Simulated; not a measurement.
# Co2Si2Al, PBE: a self-consistent calculation at fixed positions

Program: an electronic-structure code (development build), plane waves with its own PAW datasets. The cell is a crystal's, with a point defect. It was generated, and needn't be a real material.

## Input

Lengths are in Å, energies in eV and positions fractional. Keys for the starting density, mixing and convergence are left out.

```yaml
crystal:
  lattice:
    - [-0.00216, 4.951585, -0.000693]
    - [3.69424, -0.001612, -0.00164]
    - [1.847763, 2.47553, -3.882433]
  atoms:
    - { symbol: Co, position: [0.72903, 0.490929, 0.016239] }
    - { symbol: Co, position: [0.258376, 0.561019, 0.971738] }
    - { symbol: Si, position: [0.30111, 0.79193, 0.39682] }
    - { symbol: Al, position: [0.688826, 0.198292, 0.635912] }
    - { symbol: Si, position: [0.990222, 0.008089, 0.988922] }
kpoints:
  mp_grid: { grid: [4, 5, 5], shift: [0.5, 0.5, 0.5] }
magnetization:
  spin_polarized: false
scf:
  occupations: { method: fermi_dirac }
  lower_state_search: "off"
hamiltonian:
  pseudopotentials: { kind: paw }
  xc: pbe
basis:
  ecutwfc: 420
```

## Result

- Free energy: -12062.3402 eV per cell, -2412.4680 eV per atom (its zero depends on the PAW datasets)
- Energy extrapolated to zero smearing: -12062.2872 eV per cell
- Valence electrons: 45
- k-points at the start of the run: 50
- Spin: not polarised

Electrons near each atom are the smooth valence density's integral over a sphere (radii in Å: Co 1.39, Si 1.40, Al 1.40). The spheres may overlap, only waves up to 11 Å⁻¹ are summed, and the values aren't ionic charges.

| Atom | Electrons |
|---|---|
| Co 1 | 17.14 |
| Co 2 | 17.11 |
| Si 3 | 3.12 |
| Al 4 | 2.06 |
| Si 5 | 3.90 |

Long-wave Fourier components of the smooth valence density, as its integral over the cell times exp(-iG·r), in electrons:

| h k l | d, Å | Re | Im |
|---|---|---|---|
| 1 0 1 | 4.175 | 2.20 | 1.16 |
| 1 0 0 | 4.174 | -1.75 | -0.71 |
| 0 0 1 | 3.881 | 27.7 | 0.94 |
| 0 1 1 | 3.337 | -24.1 | 2.74 |
| 0 1 0 | 3.335 | -23.7 | 4.82 |
| 1 -1 0 | 2.962 | -3.65 | -0.53 |
| 1 1 1 | 2.960 | 3.92 | -0.28 |
| 2 0 1 | 2.476 | -21.3 | -2.56 |
| 1 -1 -1 | 2.355 | 0.79 | -0.16 |
| 1 1 2 | 2.354 | 1.29 | 0.26 |
| 1 -1 1 | 2.354 | -5.04 | -1.17 |
| 1 1 0 | 2.353 | 7.26 | -1.00 |
| 1 0 2 | 2.293 | 4.59 | 0.34 |
| 1 0 -1 | 2.293 | -4.25 | 0.21 |

This state isn't known to be the ground state.
